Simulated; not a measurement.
# Ca2IP, PBE with spin-orbit coupling: a self-consistent calculation at fixed positions

Program: an electronic-structure code (development build), plane waves with its own PAW datasets. The cell matches entry 1538036 of the Crystallography Open Database, at 0.989 times its volume per atom.

## Input

Lengths are in Å, energies in eV and positions fractional. Keys for the starting density, mixing and convergence are left out.

```yaml
crystal:
  lattice:
    - [4.293496, 0.0, 0.0]
    - [-2.146748, 3.718277, 0.0]
    - [-2.146748, 1.239426, 7.368346]
  atoms:
    - { symbol: Ca, position: [0.2297, 0.7703, 0.6891] }
    - { symbol: Ca, position: [0.7703, 0.2297, 0.3109] }
    - { symbol: I, position: [0.0, 0.0, 0.0] }
    - { symbol: P, position: [0.5, 0.5, 0.5] }
kpoints:
  mp_grid: { grid: [5, 5, 3], shift: [0.5, 0.5, 0.0] }
magnetization:
  noncollinear: true
  spin_orbit: true
scf:
  occupations: { method: gaussian, width: 0.1392 }
hamiltonian:
  pseudopotentials: { kind: paw_fr }
  xc: pbe
basis:
  ecutwfc: 420
```

## Result

- Free energy: -11911.1305 eV per cell, -2977.7826 eV per atom (its zero depends on the PAW datasets)
- Energy extrapolated to zero smearing: -11911.1305 eV per cell
- Valence electrons: 42
- k-points at the start of the run: 24
- Spin: spinor wavefunctions, with every site's spin moment under 0.01 μB

Electrons near each atom are the smooth valence density's integral over a sphere (radii in Å: Ca 1.40, I 1.40, P 1.39). The spheres may overlap, only waves up to 11 Å⁻¹ are summed, and the values aren't ionic charges.

| Atom | Electrons |
|---|---|
| Ca 1 | 8.45 |
| Ca 2 | 8.45 |
| I 3 | 15.16 |
| P 4 | 4.56 |

Long-wave Fourier components of the smooth valence density, as its integral over the cell times exp(-iG·r), in electrons:

| h k l | d, Å | Re | Im |
|---|---|---|---|
| 0 0 1 | 7.368 | 4.35 | 0.00 |
| 0 0 2 | 3.684 | 5.25 | 0.00 |
| 0 1 0 | 3.667 | 10.7 | 0.00 |
| 1 -1 -1 | 3.667 | 10.7 | 0.00 |
| 1 0 0 | 3.667 | 10.7 | 0.00 |
| 0 1 1 | 3.524 | 1.84 | 0.00 |
| 1 -1 0 | 3.524 | 1.84 | 0.00 |
| 1 0 -1 | 3.524 | 1.84 | 0.00 |
| 0 1 -1 | 3.085 | 22.3 | 0.00 |
| 1 -1 -2 | 3.085 | 22.3 | 0.00 |
| 1 0 1 | 3.085 | 22.3 | 0.00 |
| 0 1 2 | 2.846 | 14.5 | 0.00 |
| 1 0 -2 | 2.846 | 14.5 | 0.00 |
| 1 -1 1 | 2.846 | 14.5 | 0.00 |

This state isn't known to be the ground state.
